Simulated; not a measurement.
# K2Zn2Sb2, r2SCAN: a self-consistent calculation at fixed positions

Program: an electronic-structure code (development build), plane waves with its own PAW datasets. The cell matches entry 7221375 of the Crystallography Open Database, at 1.025 times its volume per atom.

## Input

Lengths are in Å, energies in eV and positions fractional. Keys for the starting density, mixing and convergence are left out.

```yaml
crystal:
  lattice:
    - [4.577135, 0.0, 0.0]
    - [-2.288568, 3.96392, 0.0]
    - [0.0, 0.0, 10.585885]
  atoms:
    - { symbol: K, position: [0.0, 0.0, 0.0] }
    - { symbol: K, position: [0.0, 0.0, 0.5] }
    - { symbol: Zn, position: [0.3333, 0.6667, 0.75] }
    - { symbol: Zn, position: [0.6666, 0.3333, 0.25] }
    - { symbol: Sb, position: [0.3333, 0.6667, 0.25] }
    - { symbol: Sb, position: [0.6666, 0.3333, 0.75] }
kpoints:
  mp_grid: { grid: [5, 5, 2], shift: [0.0, 0.0, 0.5] }
magnetization:
  spin_polarized: false
scf:
  occupations: { method: fermi_dirac }
  lower_state_search: "off"
hamiltonian:
  pseudopotentials: { kind: paw }
  xc: r2scan
basis:
  ecutwfc: 500
```

## Result

- Free energy: -22737.6081 eV per cell, -3789.6014 eV per atom (its zero depends on the PAW datasets)
- Energy extrapolated to zero smearing: -22737.6073 eV per cell
- Valence electrons: 72
- k-points at the start of the run: 9
- Spin: not polarised

Electrons near each atom are the smooth valence density's integral over a sphere (radii in Å: K 1.40, Zn 1.40, Sb 1.40). The spheres may overlap, only waves up to 11 Å⁻¹ are summed, and the values aren't ionic charges.

| Atom | Electrons |
|---|---|
| K 1 | 7.88 |
| K 2 | 7.88 |
| Zn 3 | 11.18 |
| Zn 4 | 11.18 |
| Sb 5 | 13.22 |
| Sb 6 | 13.22 |

Long-wave Fourier components of the smooth valence density, as its integral over the cell times exp(-iG·r), in electrons:

| h k l | d, Å | Re | Im |
|---|---|---|---|
| 0 0 2 | 5.293 | -31.7 | 0.00 |
| 0 1 0 | 3.964 | -8.13 | 0.00 |
| 1 0 0 | 3.964 | -8.14 | -0.01 |
| 1 -1 0 | 3.964 | -8.14 | -0.01 |
| 0 1 1 | 3.712 | 2.00 | 0.00 |
| 0 1 -1 | 3.712 | -2.00 | 0.00 |
| 1 0 1 | 3.712 | -2.00 | 0.00 |
| 1 0 -1 | 3.712 | 2.00 | 0.00 |
| 1 -1 1 | 3.712 | 2.00 | 0.00 |
| 1 -1 -1 | 3.712 | -2.00 | 0.00 |
| 0 1 2 | 3.173 | 28.6 | 0.00 |
| 0 1 -2 | 3.173 | 28.6 | 0.00 |
| 1 0 2 | 3.173 | 28.6 | 0.01 |
| 1 0 -2 | 3.173 | 28.6 | 0.01 |

This state isn't known to be the ground state.
